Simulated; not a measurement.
# Cs2Zr2Ag2Se6, a composed functional: a self-consistent calculation at fixed positions

Program: an electronic-structure code (development build), plane waves with its own PAW datasets. The cell is a known structure type with other elements put in, at an estimated volume. It was generated, and needn't be a real material.

## Input

Lengths are in Å, energies in eV and positions fractional. Keys for the starting density, mixing and convergence are left out.

```yaml
crystal:
  lattice:
    - [4.153522, 0.0, 0.0]
    - [2.076761, -7.708971, 0.0]
    - [0.0, 0.0, -10.675702]
  atoms:
    - { symbol: Cs, position: [0.74485, 0.5103, 0.75] }
    - { symbol: Cs, position: [0.25515, 0.4897, 0.25] }
    - { symbol: Zr, position: [0.0, 0.0, 0.0] }
    - { symbol: Zr, position: [0.0, 0.0, 0.5] }
    - { symbol: Ag, position: [0.45835, 0.0833, 0.75] }
    - { symbol: Ag, position: [0.54165, 0.9167, 0.25] }
    - { symbol: Se, position: [0.06044, 0.87912, 0.75] }
    - { symbol: Se, position: [0.93956, 0.12088, 0.25] }
    - { symbol: Se, position: [0.37864, 0.24272, 0.96002] }
    - { symbol: Se, position: [0.62136, 0.75728, 0.46002] }
    - { symbol: Se, position: [0.62136, 0.75728, 0.03998] }
    - { symbol: Se, position: [0.37864, 0.24272, 0.53998] }
kpoints:
  mp_grid: { grid: [5, 3, 2], shift: [0.0, 0.5, 0.0] }
magnetization:
  spin_polarized: false
scf:
  occupations: { method: fermi_dirac }
  lower_state_search: "off"
hamiltonian:
  pseudopotentials: { kind: paw }
  xc: { exchange: { rpbe: 0.42, b88: 0.58 }, correlation: lyp }
basis:
  ecutwfc: 420
```

## Result

- Free energy: -67837.6732 eV per cell, -5653.1394 eV per atom (its zero depends on the PAW datasets)
- Energy extrapolated to zero smearing: -67837.6646 eV per cell
- Valence electrons: 176
- k-points at the start of the run: 16
- Spin: not polarised

Electrons near each atom are the smooth valence density's integral over a sphere (radii in Å: Cs 1.40, Zr 1.40, Ag 1.40, Se 1.40). The spheres may overlap, only waves up to 11 Å⁻¹ are summed, and the values aren't ionic charges.

| Atom | Electrons |
|---|---|
| Cs 1 | 6.70 |
| Cs 2 | 6.70 |
| Zr 3 | 9.72 |
| Zr 4 | 9.72 |
| Ag 5 | 18.21 |
| Ag 6 | 18.21 |
| Se 7 | 15.15 |
| Se 8 | 15.15 |
| Se 9 | 15.10 |
| Se 10 | 15.10 |
| Se 11 | 15.10 |
| Se 12 | 15.10 |

Long-wave Fourier components of the smooth valence density, as its integral over the cell times exp(-iG·r), in electrons:

| h k l | d, Å | Re | Im |
|---|---|---|---|
| 0 1 0 | 7.709 | 61.3 | 0.00 |
| 0 1 1 | 6.250 | 10.6 | 0.00 |
| 0 1 -1 | 6.250 | -10.6 | 0.00 |
| 0 0 2 | 5.338 | -5.73 | 0.00 |
| 0 1 2 | 4.388 | -17.3 | 0.00 |
| 0 1 -2 | 4.388 | -17.3 | 0.00 |
| 1 0 0 | 4.011 | -27.2 | 0.00 |
| 1 1 0 | 4.011 | -27.2 | 0.00 |
| 0 2 0 | 3.854 | -10.5 | 0.00 |
| 1 0 1 | 3.754 | 16.5 | 0.00 |
| 1 0 -1 | 3.754 | -16.5 | 0.00 |
| 1 1 1 | 3.754 | -16.5 | 0.00 |
| 1 1 -1 | 3.754 | 16.5 | 0.00 |
| 0 2 1 | 3.625 | 2.36 | 0.00 |

This state isn't known to be the ground state.
